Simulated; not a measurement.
# Ti4C4, PBE: a self-consistent calculation at fixed positions

Program: an electronic-structure code (development build), plane waves with its own PAW datasets. The cell is disordered. It was generated, and needn't be a real material.

## Input

Lengths are in Å, energies in eV and positions fractional. Keys for the starting density, mixing and convergence are left out.

```yaml
crystal:
  lattice:
    - [3.250151, -0.795586, 0.032129]
    - [0.515452, 4.884698, 0.808391]
    - [-0.753489, -0.095657, 5.103202]
  atoms:
    - { symbol: Ti, position: [0.018088, 0.576753, 0.098436] }
    - { symbol: Ti, position: [0.053674, 0.724112, 0.563621] }
    - { symbol: Ti, position: [0.416396, 0.327527, 0.819046] }
    - { symbol: Ti, position: [0.401512, 0.179766, 0.340314] }
    - { symbol: C, position: [0.899843, 0.159408, 0.052786] }
    - { symbol: C, position: [0.71395, 0.883112, 0.218441] }
    - { symbol: C, position: [0.935252, 0.12554, 0.588286] }
    - { symbol: C, position: [0.038001, 0.956556, 0.872469] }
kpoints:
  mp_grid: { grid: [6, 4, 4], shift: [0.0, 0.0, 0.5] }
magnetization:
  spin_polarized: false
scf:
  occupations: { method: fermi_dirac }
  lower_state_search: "off"
hamiltonian:
  pseudopotentials: { kind: paw }
  xc: pbe
basis:
  ecutwfc: 420
```

## Result

- Free energy: -10997.7565 eV per cell, -1374.7196 eV per atom (its zero depends on the PAW datasets)
- Energy extrapolated to zero smearing: -10997.6646 eV per cell
- Valence electrons: 64
- k-points at the start of the run: 48
- Spin: not polarised

Electrons near each atom are the smooth valence density's integral over a sphere (radii in Å: Ti 1.40, C 1.06). The spheres may overlap, only waves up to 11 Å⁻¹ are summed, and the values aren't ionic charges.

| Atom | Electrons |
|---|---|
| Ti 1 | 11.58 |
| Ti 2 | 11.41 |
| Ti 3 | 11.69 |
| Ti 4 | 11.73 |
| C 5 | 4.29 |
| C 6 | 3.89 |
| C 7 | 4.06 |
| C 8 | 4.13 |

Long-wave Fourier components of the smooth valence density, as its integral over the cell times exp(-iG·r), in electrons:

| h k l | d, Å | Re | Im |
|---|---|---|---|
| 0 0 1 | 5.085 | 1.08 | -1.44 |
| 0 1 0 | 4.904 | -1.06 | -5.29 |
| 0 1 1 | 3.746 | -5.69 | -5.59 |
| 0 1 -1 | 3.347 | -7.07 | -0.62 |
| 1 0 0 | 3.296 | 8.32 | -7.60 |
| 1 0 -1 | 2.921 | -1.26 | 2.33 |
| 1 -1 0 | 2.897 | 1.05 | -14.5 |
| 1 -1 -1 | 2.718 | -0.62 | -1.82 |
| 1 0 1 | 2.633 | 3.74 | 2.79 |
| 1 1 0 | 2.599 | -6.24 | 19.3 |
| 0 0 2 | 2.542 | 0.34 | -1.59 |
| 0 2 0 | 2.452 | -8.93 | -7.30 |
| 0 1 2 | 2.368 | 11.8 | 13.1 |
| 1 -1 1 | 2.354 | 0.52 | 10.9 |

This state isn't known to be the ground state.
